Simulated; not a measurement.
# Co3Ti, r2SCAN with spin-orbit coupling: a self-consistent calculation at fixed positions

Program: an electronic-structure code (development build), plane waves with its own PAW datasets. The cell matches entry 1523987 of the Crystallography Open Database, at 0.982 times its volume per atom.

## Input

Lengths are in Å, energies in eV and positions fractional. Keys for the starting density, mixing and convergence are left out.

```yaml
crystal:
  lattice:
    - [3.5921, 0.0, 0.0]
    - [0.0, 3.5921, 0.0]
    - [0.0, 0.0, 3.5921]
  atoms:
    - { symbol: Co, position: [0.0, 0.5, 0.5], spin: 3, spin_axis: [0.0, 0.0, 1.0] }
    - { symbol: Co, position: [0.5, 0.0, 0.5], spin: 3, spin_axis: [0.0, 0.0, 1.0] }
    - { symbol: Co, position: [0.5, 0.5, 0.0], spin: 3, spin_axis: [0.0, 0.0, 1.0] }
    - { symbol: Ti, position: [0.0, 0.0, 0.0], spin: 1, spin_axis: [0.0, 0.0, 1.0] }
kpoints:
  mp_grid: { grid: [5, 5, 5], shift: [0.5, 0.5, 0.5] }
magnetization:
  noncollinear: true
  spin_orbit: true
scf:
  occupations: { method: fermi_dirac }
hamiltonian:
  pseudopotentials: { kind: paw_fr }
  xc: r2scan
basis:
  ecutwfc: 500
```

## Result

- Free energy: -17894.8408 eV per cell, -4473.7102 eV per atom (its zero depends on the PAW datasets)
- Energy extrapolated to zero smearing: -17894.7915 eV per cell
- Valence electrons: 63
- k-points at the start of the run: 18
- Spin: spinor wavefunctions
- Total spin moment of the cell: about (0.0, 0.0, 2.9) μB

Electrons near each atom are the smooth valence density's integral over a sphere (radii in Å: Co 1.39, Ti 1.40). The spheres may overlap, only waves up to 11 Å⁻¹ are summed, and the values aren't ionic charges. The spin moments are the program's own, under a smooth weight round each atom that overlaps its neighbours', so an atom can show some of a neighbour's spin and they needn't add up to the total.

| Atom | Electrons | Spin moment (x, y, z), μB |
|---|---|---|
| Co 1 | 17.02 | 0.00, 0.00, 1.23 |
| Co 2 | 17.02 | 0.00, 0.00, 1.23 |
| Co 3 | 17.02 | 0.00, 0.00, 1.24 |
| Ti 4 | 11.39 | 0.00, 0.00, -0.64 |

Long-wave Fourier components of the smooth valence density, as its integral over the cell times exp(-iG·r), in electrons:

| h k l | d, Å | Re | Im |
|---|---|---|---|
| 0 0 1 | 3.592 | -5.38 | 0.00 |
| 0 1 0 | 3.592 | -5.38 | 0.00 |
| 1 0 0 | 3.592 | -5.38 | 0.00 |
| 0 1 1 | 2.540 | -5.17 | 0.00 |
| 0 1 -1 | 2.540 | -5.17 | 0.00 |
| 1 0 1 | 2.540 | -5.17 | 0.00 |
| 1 0 -1 | 2.540 | -5.17 | 0.00 |
| 1 1 0 | 2.540 | -5.17 | 0.00 |
| 1 -1 0 | 2.540 | -5.17 | 0.00 |
| 1 1 1 | 2.074 | 34.5 | 0.00 |
| 1 1 -1 | 2.074 | 34.5 | 0.00 |
| 1 -1 1 | 2.074 | 34.5 | 0.00 |
| 1 -1 -1 | 2.074 | 34.5 | 0.00 |
| 0 0 2 | 1.796 | 30.0 | 0.00 |

This state isn't known to be the ground state.
